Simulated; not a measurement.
# O7In2Ge2, PBEsol: a self-consistent calculation at fixed positions

Program: an electronic-structure code (development build), plane waves with its own PAW datasets. The cell is strained, with displaced atoms. It was generated, and needn't be a real material.

## Input

Lengths are in Å, energies in eV and positions fractional. Keys for the starting density, mixing and convergence are left out.

```yaml
crystal:
  lattice:
    - [-3.257142, -0.082178, 4.515755]
    - [0.959355, -4.900751, 0.052912]
    - [3.125332, -0.041909, 4.416142]
  atoms:
    - { symbol: O, position: [0.001567, 0.994384, 0.007437] }
    - { symbol: O, position: [0.59144, 0.784189, 0.401122] }
    - { symbol: O, position: [0.418085, 0.20571, 0.590823] }
    - { symbol: O, position: [0.920435, 0.28167, 0.400516] }
    - { symbol: O, position: [0.403891, 0.704613, 0.932078] }
    - { symbol: O, position: [0.056872, 0.723232, 0.612647] }
    - { symbol: O, position: [0.598821, 0.323423, 0.069197] }
    - { symbol: In, position: [0.308171, 0.526386, 0.2952] }
    - { symbol: In, position: [0.695628, 0.496527, 0.686433] }
    - { symbol: Ge, position: [0.760812, 0.100607, 0.244251] }
    - { symbol: Ge, position: [0.229096, 0.903587, 0.785193] }
kpoints:
  mp_grid: { grid: [4, 4, 4], shift: [0.5, 0.5, 0.0] }
magnetization:
  spin_polarized: false
scf:
  occupations: { method: fermi_dirac }
  lower_state_search: "off"
hamiltonian:
  pseudopotentials: { kind: paw }
  xc: pbesol
total_charge: -2
basis:
  ecutwfc: 420
```

## Result

- Free energy: -23460.7197 eV per cell, -2132.7927 eV per atom (its zero depends on the PAW datasets)
- Energy extrapolated to zero smearing: -23460.6952 eV per cell
- Valence electrons: 98
- k-points at the start of the run: 32
- Spin: not polarised

Electrons near each atom are the smooth valence density's integral over a sphere (radii in Å: O 0.95, In 1.40, Ge 1.40). The spheres may overlap, only waves up to 11 Å⁻¹ are summed, and the values aren't ionic charges.

| Atom | Electrons |
|---|---|
| O 1 | 6.09 |
| O 2 | 5.84 |
| O 3 | 5.79 |
| O 4 | 5.85 |
| O 5 | 5.90 |
| O 6 | 5.77 |
| O 7 | 5.81 |
| In 8 | 12.02 |
| In 9 | 11.97 |
| Ge 10 | 15.42 |
| Ge 11 | 15.74 |

Long-wave Fourier components of the smooth valence density, as its integral over the cell times exp(-iG·r), in electrons:

| h k l | d, Å | Re | Im |
|---|---|---|---|
| 1 0 0 | 5.217 | -7.80 | 1.15 |
| 0 0 1 | 5.047 | -6.24 | -0.87 |
| 0 1 0 | 4.905 | 0.91 | 1.86 |
| 1 0 1 | 4.463 | 13.3 | -2.45 |
| 0 1 1 | 3.851 | -5.88 | 2.06 |
| 1 -1 0 | 3.851 | -6.15 | -1.31 |
| 1 1 0 | 3.349 | 28.5 | -0.84 |
| 1 1 1 | 3.347 | 36.7 | -2.65 |
| 0 1 -1 | 3.258 | 22.7 | 1.02 |
| 1 -1 1 | 3.257 | 39.6 | 0.20 |
| 1 0 -1 | 3.134 | -12.8 | -4.40 |
| 1 -1 -1 | 2.898 | -32.9 | -1.77 |
| 2 0 1 | 2.725 | 8.96 | 0.37 |
| 1 0 2 | 2.652 | 9.49 | 0.24 |

This state isn't known to be the ground state.
